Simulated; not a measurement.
# B2Lu, r2SCAN: a self-consistent calculation at fixed positions

Program: an electronic-structure code (development build), plane waves with its own PAW datasets. The cell is strained, with displaced atoms. It was generated, and needn't be a real material.

## Input

Lengths are in Å, energies in eV and positions fractional. Keys for the starting density, mixing and convergence are left out.

```yaml
crystal:
  lattice:
    - [3.161973, 0.014027, -0.029546]
    - [-1.568839, 2.695781, -0.006229]
    - [-0.033752, -0.027704, 3.631734]
  atoms:
    - { symbol: B, position: [0.30494, 0.632892, 0.559164] }
    - { symbol: B, position: [0.645974, 0.317525, 0.509327] }
    - { symbol: Lu, position: [0.92921, 0.953639, 0.954662] }
kpoints:
  mp_grid: { grid: [7, 7, 5], shift: [0.5, 0.0, 0.0] }
magnetization:
  spin_polarized: false
scf:
  occupations: { method: cold, width: 0.2858 }
  lower_state_search: "off"
hamiltonian:
  pseudopotentials: { kind: paw }
  xc: r2scan
basis:
  ecutwfc: 500
```

## Result

- Free energy: -15058.1897 eV per cell, -5019.3966 eV per atom (its zero depends on the PAW datasets)
- Energy extrapolated to zero smearing: -15058.1896 eV per cell
- Valence electrons: 31
- k-points at the start of the run: 123
- Spin: not polarised

Electrons near each atom are the smooth valence density's integral over a sphere (radii in Å: B 1.15, Lu 1.40). The spheres may overlap, only waves up to 11 Å⁻¹ are summed, and the values aren't ionic charges.

| Atom | Electrons |
|---|---|
| B 1 | 3.36 |
| B 2 | 3.27 |
| Lu 3 | 23.52 |

Long-wave Fourier components of the smooth valence density, as the integral over the cell of the density times exp(-iG·r), in electrons:

| h k l | d, Å | Re | Im |
|---|---|---|---|
| 0 0 1 | 3.631 | 14.8 | 6.23 |
| 1 0 0 | 2.739 | 13.5 | 6.83 |
| 1 -1 0 | 2.719 | 14.8 | 2.49 |
| 0 1 0 | 2.703 | 14.1 | 4.44 |
| 1 0 -1 | 2.212 | 14.1 | 2.41 |
| 1 -1 -1 | 2.185 | 14.4 | -1.57 |
| 0 1 -1 | 2.184 | 14.6 | 0.48 |
| 1 -1 1 | 2.168 | 12.7 | 5.60 |
| 1 0 1 | 2.162 | 11.0 | 8.90 |
| 0 1 1 | 2.152 | 11.9 | 7.24 |
| 0 0 2 | 1.815 | 9.91 | 5.74 |
| 2 -1 0 | 1.581 | 7.80 | 5.23 |
| 1 1 0 | 1.571 | 6.94 | 6.19 |
| 1 -2 0 | 1.560 | 9.11 | -1.27 |

This state isn't known to be the ground state.
